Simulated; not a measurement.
# N2Se2Cr6, r2SCAN: a self-consistent calculation at fixed positions

Program: an electronic-structure code (development build), plane waves with its own PAW datasets. The cell is a known structure type with other elements put in, at an estimated volume. It was generated, and needn't be a real material.

## Input

Lengths are in Å, energies in eV and positions fractional. Keys for the starting density, mixing and convergence are left out.

```yaml
crystal:
  lattice:
    - [0.0, 5.532474, 0.0]
    - [5.532474, 0.0, 0.0]
    - [2.766237, 2.766237, -4.162774]
  atoms:
    - { symbol: "N", position: [0.0, 0.0, 0.0] }
    - { symbol: "N", position: [0.5, 0.5, 0.0] }
    - { symbol: Se, position: [0.75, 0.25, 0.5] }
    - { symbol: Se, position: [0.25, 0.75, 0.5] }
    - { symbol: Cr, position: [0.685, 0.185, 0.0] }
    - { symbol: Cr, position: [0.185, 0.315, 0.0] }
    - { symbol: Cr, position: [0.315, 0.815, 0.0] }
    - { symbol: Cr, position: [0.815, 0.685, 0.0] }
    - { symbol: Cr, position: [0.25, 0.25, 0.5] }
    - { symbol: Cr, position: [0.75, 0.75, 0.5] }
kpoints:
  mp_grid: { grid: [4, 4, 4], shift: [0.0, 0.0, 0.0] }
magnetization:
  spin_polarized: false
scf:
  occupations: { method: fermi_dirac }
  lower_state_search: "off"
hamiltonian:
  pseudopotentials: { kind: paw }
  xc: r2scan
basis:
  ecutwfc: 500
```

## Result

- Free energy: -32020.3971 eV per cell, -3202.0397 eV per atom (its zero depends on the PAW datasets)
- Energy extrapolated to zero smearing: -32020.1844 eV per cell
- Valence electrons: 126
- k-points at the start of the run: 13
- Spin: not polarised

Electrons near each atom are the smooth valence density's integral over a sphere (radii in Å: N 1.02, Se 1.40, Cr 1.40). The spheres may overlap, only waves up to 11 Å⁻¹ are summed, and the values aren't ionic charges.

| Atom | Electrons |
|---|---|
| N 1 | 5.06 |
| N 2 | 5.06 |
| Se 3 | 15.24 |
| Se 4 | 15.24 |
| Cr 5 | 13.70 |
| Cr 6 | 13.70 |
| Cr 7 | 13.70 |
| Cr 8 | 13.70 |
| Cr 9 | 13.44 |
| Cr 10 | 13.44 |

Long-wave Fourier components of the smooth valence density, as its integral over the cell times exp(-iG·r), in electrons:

| h k l | d, Å | Re | Im |
|---|---|---|---|
| 0 0 1 | 4.163 | 4.81 | 0.00 |
| 1 1 1 | 3.912 | -2.31 | 0.00 |
| 1 -1 0 | 3.912 | -2.31 | 0.00 |
| 1 1 0 | 2.851 | 3.49 | 0.00 |
| 1 1 2 | 2.851 | 3.49 | 0.00 |
| 1 -1 1 | 2.851 | 3.49 | 0.00 |
| 1 -1 -1 | 2.851 | 3.49 | 0.00 |
| 0 2 1 | 2.766 | 20.3 | 0.00 |
| 2 0 1 | 2.766 | 20.3 | 0.00 |
| 1 2 1 | 2.372 | 20.9 | 0.00 |
| 1 2 2 | 2.372 | 20.9 | 0.00 |
| 1 -2 0 | 2.372 | -20.9 | 0.00 |
| 1 -2 -1 | 2.372 | -20.9 | 0.00 |
| 2 1 1 | 2.372 | -20.9 | 0.00 |

This state isn't known to be the ground state.
